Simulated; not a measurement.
# GePd2, PBEsol: a self-consistent calculation at fixed positions

Program: an electronic-structure code (development build), plane waves with its own PAW datasets. The cell is a known structure type with other elements put in, at an estimated volume. It was generated, and needn't be a real material.

## Input

Lengths are in Å, energies in eV and positions fractional. Keys for the starting density, mixing and convergence are left out.

```yaml
crystal:
  lattice:
    - [0.0, 0.0, 3.82204169]
    - [2.80208309, 0.0, 0.0]
    - [1.40104154, 4.20312463, -1.91102084]
  atoms:
    - { symbol: Ge, position: [0.0, 0.0, 0.0] }
    - { symbol: Pd, position: [0.34, 0.66, 0.68] }
    - { symbol: Pd, position: [0.66, 0.34, 0.32] }
kpoints:
  mp_grid: { grid: [5, 7, 4], shift: [0.0, 0.5, 0.0] }
magnetization:
  spin_polarized: false
scf:
  occupations: { method: gaussian, width: 0.1797 }
  lower_state_search: "off"
hamiltonian:
  pseudopotentials: { kind: paw }
  xc: pbesol
basis:
  ecutwfc: 420
```

## Result

- Free energy: -18067.8086 eV per cell, -6022.6029 eV per atom (its zero depends on the PAW datasets)
- Energy extrapolated to zero smearing: -18067.7976 eV per cell
- Valence electrons: 50
- k-points at the start of the run: 71
- Spin: not polarised

Electrons near each atom are the smooth valence density's integral over a sphere (radii in Å: Ge 1.40, Pd 1.40). The spheres may overlap, only waves up to 11 Å⁻¹ are summed, and the values aren't ionic charges.

| Atom | Electrons |
|---|---|
| Ge 1 | 12.98 |
| Pd 2 | 17.39 |
| Pd 3 | 17.39 |

Long-wave Fourier components of the smooth valence density, as its integral over the cell times exp(-iG·r), in electrons:

| h k l | d, Å | Re | Im |
|---|---|---|---|
| 0 0 1 | 4.203 | -0.89 | 0.00 |
| 1 0 0 | 3.479 | -3.47 | 0.00 |
| 1 0 -1 | 3.479 | -3.47 | 0.00 |
| 0 1 0 | 2.658 | -2.29 | 0.00 |
| 0 1 1 | 2.658 | -2.29 | 0.00 |
| 1 1 0 | 2.260 | 25.5 | 0.00 |
| 1 -1 -1 | 2.260 | 25.5 | 0.00 |
| 1 0 1 | 2.260 | 25.3 | 0.00 |
| 1 0 -2 | 2.260 | 25.3 | 0.00 |
| 0 0 2 | 2.102 | -2.61 | 0.00 |
| 1 1 1 | 1.990 | 1.01 | 0.00 |
| 1 1 -1 | 1.990 | 1.02 | 0.00 |
| 1 -1 0 | 1.990 | 1.02 | 0.00 |
| 1 -1 -2 | 1.990 | 1.01 | 0.00 |

This state isn't known to be the ground state.
